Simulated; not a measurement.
# Fe4O6, r2SCAN: a self-consistent calculation at fixed positions

Program: an electronic-structure code (development build), plane waves with its own PAW datasets. The cell is strained, with displaced atoms. It was generated, and needn't be a real material.

## Input

Lengths are in Å, energies in eV and positions fractional. Keys for the starting density, mixing and convergence are left out.

```yaml
crystal:
  lattice:
    - [2.368971, -4.565165, 0.028548]
    - [3.174852, 4.586184, -0.033281]
    - [-0.014632, -2.942811, 4.22572]
  atoms:
    - { symbol: Fe, position: [0.351603, 0.052044, 0.345582] }
    - { symbol: Fe, position: [0.146755, 0.43848, 0.138957] }
    - { symbol: Fe, position: [0.647384, 0.936712, 0.642944] }
    - { symbol: Fe, position: [0.842624, 0.561414, 0.858914] }
    - { symbol: O, position: [0.538871, 0.749587, 0.259199] }
    - { symbol: O, position: [0.261985, 0.757499, 0.947439] }
    - { symbol: O, position: [0.966207, 0.751449, 0.540264] }
    - { symbol: O, position: [0.465682, 0.245734, 0.743614] }
    - { symbol: O, position: [0.746385, 0.257945, 0.049619] }
    - { symbol: O, position: [0.041477, 0.257554, 0.472643] }
kpoints:
  mp_grid: { grid: [4, 4, 4], shift: [0.5, 0.0, 0.5] }
magnetization:
  spin_polarized: false
scf:
  occupations: { method: methfessel_paxton, width: 0.0413 }
  lower_state_search: "off"
hamiltonian:
  pseudopotentials: { kind: paw }
  xc: r2scan
basis:
  ecutwfc: 500
```

## Result

- Free energy: -21347.8030 eV per cell, -2134.7803 eV per atom (its zero depends on the PAW datasets)
- Energy extrapolated to zero smearing: -21347.8031 eV per cell
- Valence electrons: 100
- k-points at the start of the run: 32
- Spin: not polarised

Electrons near each atom are the smooth valence density's integral over a sphere (radii in Å: Fe 1.40, O 0.95). The spheres may overlap, only waves up to 11 Å⁻¹ are summed, and the values aren't ionic charges.

| Atom | Electrons |
|---|---|
| Fe 1 | 15.80 |
| Fe 2 | 15.67 |
| Fe 3 | 15.86 |
| Fe 4 | 15.79 |
| O 5 | 5.63 |
| O 6 | 5.62 |
| O 7 | 5.62 |
| O 8 | 5.62 |
| O 9 | 5.61 |
| O 10 | 5.60 |

Long-wave Fourier components of the smooth valence density, as its integral over the cell times exp(-iG·r), in electrons:

| h k l | d, Å | Re | Im |
|---|---|---|---|
| 0 1 0 | 4.683 | 0.12 | 0.88 |
| 1 -1 1 | 4.274 | -0.15 | -0.12 |
| 1 0 0 | 4.223 | -1.08 | 0.35 |
| 0 0 1 | 4.206 | 0.32 | 0.06 |
| 0 1 -1 | 3.769 | -18.8 | -0.33 |
| 1 0 1 | 3.755 | -18.2 | -0.02 |
| 1 -1 0 | 3.736 | -18.2 | -0.26 |
| 1 -2 1 | 2.776 | -32.8 | -0.28 |
| 1 1 0 | 2.756 | -31.9 | -1.84 |
| 0 1 1 | 2.733 | -32.6 | -1.16 |
| 1 -1 2 | 2.574 | 30.4 | 1.75 |
| 2 -1 1 | 2.571 | 30.5 | 2.14 |
| 1 0 -1 | 2.546 | 29.5 | -0.14 |
| 0 2 -1 | 2.388 | 0.49 | 0.70 |

This state isn't known to be the ground state.
